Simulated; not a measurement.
# ZnF2, a composed functional: a self-consistent calculation at fixed positions

Program: an electronic-structure code (development build), plane waves with its own PAW datasets. The cell is a known structure type with other elements put in, at an estimated volume. It was generated, and needn't be a real material.

## Input

Lengths are in Å, energies in eV and positions fractional. Keys for the starting density, mixing and convergence are left out.

```yaml
crystal:
  lattice:
    - [0.0, 2.558137, 2.558137]
    - [2.558137, 0.0, 2.558137]
    - [2.558137, 2.558137, 0.0]
  atoms:
    - { symbol: Zn, position: [0.0, 0.0, 0.0] }
    - { symbol: F, position: [0.25, 0.25, 0.25] }
    - { symbol: F, position: [0.75, 0.75, 0.75] }
kpoints:
  mp_grid: { grid: [6, 6, 6], shift: [0.0, 0.0, 0.0] }
magnetization:
  spin_polarized: false
scf:
  occupations: { method: fermi_dirac }
  lower_state_search: "off"
hamiltonian:
  pseudopotentials: { kind: paw }
  xc: { exchange: b88, correlation: pbe }
basis:
  ecutwfc: 420
```

## Result

- Free energy: -4948.6693 eV per cell, -1649.5564 eV per atom (its zero depends on the PAW datasets)
- Energy extrapolated to zero smearing: -4948.6693 eV per cell
- Valence electrons: 26
- k-points at the start of the run: 16
- Spin: not polarised

Electrons near each atom are the smooth valence density's integral over a sphere (radii in Å: Zn 1.40, F 0.96). The spheres may overlap, only waves up to 11 Å⁻¹ are summed, and the values aren't ionic charges.

| Atom | Electrons |
|---|---|
| Zn 1 | 10.98 |
| F 2 | 6.71 |
| F 3 | 6.71 |

Long-wave Fourier components of the smooth valence density, as its integral over the cell times exp(-iG·r), in electrons:

| h k l | d, Å | Re | Im |
|---|---|---|---|
| 0 0 1 | 2.954 | 8.30 | 0.00 |
| 0 1 0 | 2.954 | 8.30 | 0.00 |
| 1 0 0 | 2.954 | 8.30 | 0.00 |
| 1 1 1 | 2.954 | 8.30 | 0.00 |
| 0 1 1 | 2.558 | -2.29 | 0.00 |
| 1 0 1 | 2.558 | -2.29 | 0.00 |
| 1 1 0 | 2.558 | -2.29 | 0.00 |
| 1 2 1 | 1.809 | 13.0 | 0.00 |
| 2 1 1 | 1.809 | 13.0 | 0.00 |
| 0 1 -1 | 1.809 | 13.0 | 0.00 |
| 1 0 -1 | 1.809 | 13.0 | 0.00 |
| 1 1 2 | 1.809 | 13.0 | 0.00 |
| 1 -1 0 | 1.809 | 13.0 | 0.00 |
| 0 1 2 | 1.543 | 5.13 | 0.00 |

This state isn't known to be the ground state.
